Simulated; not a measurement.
# Er4Ru2Si4, a composed functional: a self-consistent calculation at fixed positions

Program: an electronic-structure code (development build), plane waves with its own PAW datasets. The cell is a known structure type with other elements put in, then strained and with its atoms displaced. It was generated, and needn't be a real material.

## Input

Lengths are in Å, energies in eV and positions fractional. Keys for the starting density, mixing and convergence are left out.

```yaml
crystal:
  lattice:
    - [-0.005478, 4.103052, -0.022217]
    - [5.106505, -2.058374, 0.005774]
    - [-0.394242, 2.098905, -8.722221]
  atoms:
    - { symbol: Er, position: [0.023824, 0.71437, 0.665584] }
    - { symbol: Er, position: [0.975948, 0.276088, 0.339063] }
    - { symbol: Ru, position: [0.270372, 0.957293, 0.363988] }
    - { symbol: Ru, position: [0.739512, 0.065731, 0.641563] }
    - { symbol: Si, position: [0.527149, 0.865228, 0.873207] }
    - { symbol: Si, position: [0.544156, 0.123506, 0.116413] }
    - { symbol: Si, position: [0.372855, 0.274876, 0.575336] }
    - { symbol: Si, position: [0.66021, 0.731787, 0.440807] }
    - { symbol: Er, position: [0.18198, 0.254601, 0.886047] }
    - { symbol: Er, position: [0.819267, 0.744478, 0.118347] }
kpoints:
  mp_grid: { grid: [5, 4, 2], shift: [0.5, 0.0, 0.0] }
magnetization:
  spin_polarized: false
scf:
  occupations: { method: gaussian, width: 0.2976 }
  lower_state_search: standard
hamiltonian:
  pseudopotentials: { kind: paw }
  xc: { exchange: r2scan, correlation: pbe }
basis:
  ecutwfc: 500
```

## Result

- Free energy: -62721.2173 eV per cell, -6272.1217 eV per atom (its zero depends on the PAW datasets)
- Energy extrapolated to zero smearing: -62720.3073 eV per cell
- Valence electrons: 136
- k-points at the start of the run: 22
- Spin: not polarised

Electrons near each atom are the smooth valence density's integral over a sphere (radii in Å: Er 1.40, Ru 1.40, Si 1.40). The spheres may overlap, only waves up to 11 Å⁻¹ are summed, and the values aren't ionic charges.

| Atom | Electrons |
|---|---|
| Er 1 | 20.23 |
| Er 2 | 20.27 |
| Ru 3 | 15.64 |
| Ru 4 | 15.68 |
| Si 5 | 3.79 |
| Si 6 | 3.74 |
| Si 7 | 3.89 |
| Si 8 | 3.85 |
| Er 9 | 20.09 |
| Er 10 | 20.06 |

Long-wave Fourier components of the smooth valence density, as its integral over the cell times exp(-iG·r), in electrons:

| h k l | d, Å | Re | Im |
|---|---|---|---|
| 0 0 1 | 8.711 | -11.3 | 0.73 |
| 0 1 0 | 5.099 | 19.9 | -1.91 |
| 0 1 -1 | 4.487 | -9.50 | 2.27 |
| 0 0 2 | 4.356 | -13.6 | 0.24 |
| 0 1 1 | 4.319 | -9.71 | -0.08 |
| 1 -1 1 | 3.742 | 29.0 | -0.73 |
| 1 0 0 | 3.721 | 38.3 | 1.15 |
| 1 0 1 | 3.711 | 2.15 | 0.41 |
| 1 -1 0 | 3.701 | 9.14 | 0.15 |
| 0 1 -2 | 3.386 | -47.7 | -2.42 |
| 0 1 2 | 3.242 | 44.9 | 0.45 |
| 1 -1 2 | 3.224 | -12.5 | 2.02 |
| 1 0 -1 | 3.191 | -12.7 | -0.05 |
| 1 0 2 | 3.173 | 28.7 | -1.20 |

This state isn't known to be the ground state.
